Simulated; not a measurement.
# Ni2Cr4O8, PBE +U: a self-consistent calculation at fixed positions

Program: an electronic-structure code (development build), plane waves with its own PAW datasets. The cell matches entry 2009227 of the Crystallography Open Database, at 1.013 times its volume per atom.

## Input

Lengths are in Å, energies in eV and positions fractional. Keys for the starting density, mixing and convergence are left out.

```yaml
crystal:
  lattice:
    - [-2.91722421, 2.91722421, 4.25799656]
    - [2.91722421, -2.91722421, 4.25799656]
    - [2.91722421, 2.91722421, -4.25799656]
  atoms:
    - { symbol: Ni, position: [0.625, 0.375, 0.25] }
    - { symbol: Ni, position: [0.375, 0.625, 0.75] }
    - { symbol: Cr, position: [0.0, 0.0, 0.0] }
    - { symbol: Cr, position: [0.0, 0.5, 0.0] }
    - { symbol: Cr, position: [0.5, 0.0, 0.5] }
    - { symbol: Cr, position: [0.0, 0.0, 0.5] }
    - { symbol: O, position: [0.2158, 0.2337, 0.9821] }
    - { symbol: O, position: [0.2337, 0.7516, 0.0179] }
    - { symbol: O, position: [0.7516, 0.2337, 0.5179] }
    - { symbol: O, position: [0.2337, 0.2158, 0.4821] }
    - { symbol: O, position: [0.7842, 0.7663, 0.0179] }
    - { symbol: O, position: [0.7663, 0.7842, 0.5179] }
    - { symbol: O, position: [0.2484, 0.7663, 0.4821] }
    - { symbol: O, position: [0.7663, 0.2484, 0.9821] }
kpoints:
  mp_grid: { grid: [4, 4, 4], shift: [0.5, 0.5, 0.5] }
magnetization:
  spin_polarized: true
scf:
  occupations: { method: fermi_dirac }
hamiltonian:
  pseudopotentials: { kind: paw }
  xc: pbe
  hubbard:
    projectors: all-electron-ortho-atomic
    sites:
      - { species: Cr, l: d, u_eff: 2.82 }
      - { species: Ni, l: d, u_eff: 3.72 }
total_charge: -2
basis:
  ecutwfc: 420
```

## Result

- Free energy: -29699.0841 eV per cell, -2121.3632 eV per atom (its zero depends on the PAW datasets)
- Energy extrapolated to zero smearing: -29699.0833 eV per cell
- Valence electrons: 142
- k-points at the start of the run: 32 (the crystal's symmetry wasn't imposed)
- Spin: collinear
- Total spin moment of the cell: about 2.0 μB

Electrons near each atom are the smooth valence density's integral over a sphere (radii in Å: Ni 1.38, Cr 1.40, O 0.95). The spheres may overlap, only waves up to 11 Å⁻¹ are summed, and the values aren't ionic charges. The spin moments are the program's own, from other spheres that don't overlap.

| Atom | Electrons | Spin moment, μB |
|---|---|---|
| Ni 1 | 18.02 | 0.90 |
| Ni 2 | 18.02 | 0.90 |
| Cr 3 | 14.22 | -2.45 |
| Cr 4 | 14.22 | 2.43 |
| Cr 5 | 14.22 | 2.43 |
| Cr 6 | 14.22 | -2.45 |
| O 7 | 5.81 | 0.01 |
| O 8 | 5.81 | 0.00 |
| O 9 | 5.81 | 0.00 |
| O 10 | 5.81 | 0.01 |
| O 11 | 5.81 | 0.02 |
| O 12 | 5.81 | 0.02 |
| O 13 | 5.81 | 0.01 |
| O 14 | 5.81 | 0.01 |

Long-wave Fourier components of the smooth valence density, as its integral over the cell times exp(-iG·r), in electrons:

| h k l | d, Å | Re | Im |
|---|---|---|---|
| 0 1 0 | 4.813 | 5.28 | 0.00 |
| 0 1 -1 | 4.813 | -5.30 | 0.00 |
| 1 0 0 | 4.813 | 5.28 | 0.00 |
| 1 0 -1 | 4.813 | 5.30 | 0.00 |
| 1 -1 0 | 4.126 | 0.03 | 0.00 |
| 0 2 -1 | 2.963 | -28.0 | 0.05 |
| 1 1 0 | 2.963 | 28.1 | -0.07 |
| 1 1 -2 | 2.963 | -27.9 | 0.03 |
| 2 0 -1 | 2.963 | 28.0 | -0.05 |
| 1 -1 1 | 2.917 | -27.3 | 0.02 |
| 1 -1 -1 | 2.917 | 27.3 | 0.02 |
| 1 2 -2 | 2.553 | 31.3 | -0.05 |
| 1 2 -1 | 2.553 | 31.3 | -0.09 |
| 2 1 -2 | 2.553 | 31.3 | -0.05 |

This state isn't known to be the ground state.
